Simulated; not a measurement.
# S4O16Zn4, r2SCAN: a self-consistent calculation at fixed positions

Program: an electronic-structure code (development build), plane waves with its own PAW datasets. The cell is disordered. It was generated, and needn't be a real material.

## Input

Lengths are in Å, energies in eV and positions fractional. Keys for the starting density, mixing and convergence are left out.

```yaml
crystal:
  lattice:
    - [6.587878, -1.016537, -0.864792]
    - [1.075187, 8.524498, -0.945548]
    - [0.828469, 1.022632, 6.473686]
  atoms:
    - { symbol: S, position: [0.101447, 0.59347, 0.219482] }
    - { symbol: S, position: [0.623613, 0.891593, 0.688631] }
    - { symbol: S, position: [0.036347, 0.035663, 0.496079] }
    - { symbol: S, position: [0.64147, 0.388981, 0.877452] }
    - { symbol: O, position: [0.320846, 0.829413, 0.467046] }
    - { symbol: O, position: [0.749213, 0.459443, 0.263039] }
    - { symbol: O, position: [0.067493, 0.378274, 0.970394] }
    - { symbol: O, position: [0.01551, 0.740203, 0.538547] }
    - { symbol: O, position: [0.371482, 0.395236, 0.316646] }
    - { symbol: O, position: [0.410943, 0.080839, 0.465986] }
    - { symbol: O, position: [0.060586, 0.327773, 0.408491] }
    - { symbol: O, position: [0.352432, 0.251387, 0.047034] }
    - { symbol: O, position: [0.654258, 0.559814, 0.550899] }
    - { symbol: O, position: [0.921043, 0.254486, 0.705514] }
    - { symbol: O, position: [0.085395, 0.111928, 0.123638] }
    - { symbol: O, position: [0.914409, 0.583162, 0.79754] }
    - { symbol: O, position: [0.274795, 0.184332, 0.731729] }
    - { symbol: O, position: [0.460464, 0.581613, 0.083356] }
    - { symbol: O, position: [0.62161, 0.300076, 0.516374] }
    - { symbol: O, position: [0.34897, 0.820013, 0.131264] }
    - { symbol: Zn, position: [0.72705, 0.773969, 0.251714] }
    - { symbol: Zn, position: [0.274746, 0.517469, 0.664436] }
    - { symbol: Zn, position: [0.69875, 0.134328, 0.197266] }
    - { symbol: Zn, position: [0.020188, 0.866514, 0.902973] }
kpoints:
  mp_grid: { grid: [3, 2, 3], shift: [0.0, 0.5, 0.0] }
magnetization:
  spin_polarized: false
scf:
  occupations: { method: fermi_dirac, width: 0.0107 }
  lower_state_search: "off"
hamiltonian:
  pseudopotentials: { kind: paw }
  xc: r2scan
basis:
  ecutwfc: 500
```

## Result

- Free energy: -25938.4601 eV per cell, -1080.7692 eV per atom (its zero depends on the PAW datasets)
- Energy extrapolated to zero smearing: -25938.4562 eV per cell
- Valence electrons: 168
- k-points at the start of the run: 9
- Spin: not polarised

Electrons near each atom are the smooth valence density's integral over a sphere (radii in Å: S 1.32, O 0.95, Zn 1.40). The spheres may overlap, only waves up to 11 Å⁻¹ are summed, and the values aren't ionic charges.

| Atom | Electrons |
|---|---|
| S 1 | 4.59 |
| S 2 | 4.71 |
| S 3 | 4.59 |
| S 4 | 4.59 |
| O 5 | 5.16 |
| O 6 | 5.15 |
| O 7 | 5.13 |
| O 8 | 5.24 |
| O 9 | 5.12 |
| O 10 | 5.14 |
| O 11 | 5.14 |
| O 12 | 5.12 |
| O 13 | 5.18 |
| O 14 | 5.14 |
| O 15 | 5.19 |
| O 16 | 5.20 |
| O 17 | 5.13 |
| O 18 | 5.18 |
| O 19 | 5.13 |
| O 20 | 5.20 |
| Zn 21 | 10.53 |
| Zn 22 | 10.38 |
| Zn 23 | 10.50 |
| Zn 24 | 10.54 |

Long-wave Fourier components of the smooth valence density, as the integral over the cell of the density times exp(-iG·r), in electrons:

| h k l | d, Å | Re | Im |
|---|---|---|---|
| 0 1 0 | 8.627 | -11.5 | -5.09 |
| 1 0 0 | 6.719 | 5.45 | -4.09 |
| 0 0 1 | 6.592 | -7.36 | -10.1 |
| 0 1 1 | 5.398 | 3.75 | -6.85 |
| 1 -1 0 | 5.331 | 8.36 | -3.86 |
| 1 1 0 | 5.271 | 1.28 | 5.74 |
| 0 1 -1 | 5.091 | 2.93 | 6.69 |
| 1 0 -1 | 4.767 | -3.87 | -14.3 |
| 1 0 1 | 4.646 | 19.6 | 14.2 |
| 0 2 0 | 4.314 | -8.94 | 5.37 |
| 1 -1 -1 | 4.268 | 0.69 | 0.75 |
| 1 1 1 | 4.151 | -0.41 | 2.78 |
| 1 1 -1 | 4.083 | 6.53 | 2.01 |
| 1 -1 1 | 4.032 | 12.7 | 3.59 |

This state isn't known to be the ground state.
